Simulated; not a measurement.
# Cl8Pa2, PBE0: a self-consistent calculation at fixed positions

Program: an electronic-structure code (development build), plane waves with its own PAW datasets. The cell is a known structure type with other elements put in, at an estimated volume. It was generated, and needn't be a real material.

## Input

Lengths are in Å, energies in eV and positions fractional. Keys for the starting density, mixing and convergence are left out.

```yaml
crystal:
  lattice:
    - [-4.274504, 4.274504, 3.854513]
    - [4.274504, -4.274504, 3.854513]
    - [4.274504, 4.274504, -3.854513]
  atoms:
    - { symbol: Cl, position: [0.361, 0.804, 0.557] }
    - { symbol: Cl, position: [0.804, 0.747, 0.443] }
    - { symbol: Cl, position: [0.747, 0.804, 0.943] }
    - { symbol: Cl, position: [0.804, 0.361, 0.057] }
    - { symbol: Cl, position: [0.639, 0.196, 0.443] }
    - { symbol: Cl, position: [0.196, 0.639, 0.943] }
    - { symbol: Cl, position: [0.253, 0.196, 0.057] }
    - { symbol: Cl, position: [0.196, 0.253, 0.557] }
    - { symbol: Pa, position: [0.125, 0.875, 0.25] }
    - { symbol: Pa, position: [0.875, 0.125, 0.75] }
kpoints:
  mp_grid: { grid: [2, 2, 2], shift: [0, 0, 0] }
magnetization:
  spin_polarized: false
scf:
  occupations: { method: fermi_dirac, width: 0.1241 }
hamiltonian:
  pseudopotentials: { kind: paw }
  xc: pbe0
basis:
  ecutwfc: 420
```

## Result

The hybrid ran on the mesh above. Its free energy and density were then corrected to a 3×3×3 mesh, by adding the change that a PBE run showed between the two meshes.

- Free energy: -35951.5463 eV per cell, -3595.1546 eV per atom (its zero depends on the PAW datasets)
- Valence electrons: 82
- k-points at the start of the run: 4
- Spin: not polarised

Electrons near each atom are the smooth valence density's integral over a sphere (radii in Å: Cl 1.28, Pa 1.40). The spheres may overlap, only waves up to 11 Å⁻¹ are summed, and the values aren't ionic charges.

| Atom | Electrons |
|---|---|
| Cl 1 | 6.26 |
| Cl 2 | 6.26 |
| Cl 3 | 6.26 |
| Cl 4 | 6.26 |
| Cl 5 | 6.26 |
| Cl 6 | 6.26 |
| Cl 7 | 6.26 |
| Cl 8 | 6.26 |
| Pa 9 | 9.48 |
| Pa 10 | 9.48 |

Long-wave Fourier components of the smooth valence density, as its integral over the cell times exp(-iG·r), in electrons:

| h k l | d, Å | Re | Im |
|---|---|---|---|
| 0 1 0 | 5.725 | 13.1 | 0.00 |
| 0 1 -1 | 5.725 | -13.1 | 0.00 |
| 1 0 0 | 5.725 | 13.1 | 0.00 |
| 1 0 -1 | 5.725 | 13.1 | 0.00 |
| 1 -1 1 | 4.274 | -19.3 | 0.00 |
| 1 -1 -1 | 4.274 | 19.3 | 0.00 |
| 1 -2 0 | 3.425 | 1.63 | 0.00 |
| 0 1 1 | 3.425 | -1.63 | 0.00 |
| 0 1 -2 | 3.425 | 1.63 | 0.00 |
| 1 0 1 | 3.425 | 1.63 | 0.00 |
| 1 0 -2 | 3.425 | 1.63 | 0.00 |
| 1 -2 1 | 3.425 | 1.63 | 0.00 |
| 2 -1 0 | 3.425 | 1.63 | 0.00 |
| 2 -1 -1 | 3.425 | -1.63 | 0.00 |

This state isn't known to be the ground state.
